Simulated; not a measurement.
# N2Cu3, PBE: a self-consistent calculation at fixed positions

Program: an electronic-structure code (development build), plane waves with its own PAW datasets. The cell is a known structure type with other elements put in, at an estimated volume. It was generated, and needn't be a real material.

## Input

Lengths are in Å, energies in eV and positions fractional. Keys for the starting density, mixing and convergence are left out.

```yaml
crystal:
  lattice:
    - [2.671011, 1.542111, 2.141268]
    - [-2.671011, 1.542111, 2.141268]
    - [0.0, -3.084221, 2.141268]
  atoms:
    - { symbol: "N", position: [0.74001, 0.74001, 0.74001] }
    - { symbol: "N", position: [0.25999, 0.25999, 0.25999] }
    - { symbol: Cu, position: [0.7531, 0.2469, 0.0], spin: 1, spin_axis: [0.59633, 0.26419, 0.75802] }
    - { symbol: Cu, position: [0.0, 0.7531, 0.2469], spin: 1, spin_axis: [0.63373, 0.57344, 0.51918] }
    - { symbol: Cu, position: [0.2469, 0.0, 0.7531], spin: 1, spin_axis: [-0.9621, 0.13562, -0.23657] }
kpoints:
  mp_grid: { grid: [5, 5, 5], shift: [0.0, 0.0, 0.0] }
magnetization:
  noncollinear: true
  spin_orbit: false
scf:
  occupations: { method: fermi_dirac }
hamiltonian:
  pseudopotentials: { kind: paw }
  xc: pbe
basis:
  ecutwfc: 420
```

## Result

- Free energy: -20638.4143 eV per cell, -4127.6829 eV per atom (its zero depends on the PAW datasets)
- Energy extrapolated to zero smearing: -20638.3715 eV per cell
- Valence electrons: 67
- k-points at the start of the run: 125
- Spin: spinor wavefunctions, with every site's spin moment under 0.01 μB

Electrons near each atom are the smooth valence density's integral over a sphere (radii in Å: N 1.02, Cu 1.40). The spheres may overlap, only waves up to 11 Å⁻¹ are summed, and the values aren't ionic charges.

| Atom | Electrons |
|---|---|
| N 1 | 4.68 |
| N 2 | 4.68 |
| Cu 3 | 19.08 |
| Cu 4 | 19.08 |
| Cu 5 | 19.08 |

Long-wave Fourier components of the smooth valence density, as its integral over the cell times exp(-iG·r), in electrons:

| h k l | d, Å | Re | Im |
|---|---|---|---|
| 0 0 1 | 3.754 | 15.9 | 0.00 |
| 0 1 0 | 3.754 | 15.9 | 0.00 |
| 1 0 0 | 3.754 | 15.9 | 0.00 |
| 0 1 -1 | 2.671 | -7.16 | -26.8 |
| 1 0 -1 | 2.671 | -7.16 | 26.8 |
| 1 -1 0 | 2.671 | -7.16 | -26.8 |
| 1 1 0 | 2.638 | 8.32 | 0.00 |
| 0 1 1 | 2.638 | 8.32 | 0.00 |
| 1 0 1 | 2.638 | 8.32 | 0.00 |
| 1 1 -1 | 2.176 | -12.4 | 0.00 |
| 1 -1 1 | 2.176 | -12.4 | 0.00 |
| 1 -1 -1 | 2.176 | -12.4 | 0.00 |
| 1 1 1 | 2.141 | 36.7 | 0.00 |
| 0 0 2 | 1.877 | -14.2 | 0.00 |

This state isn't known to be the ground state.
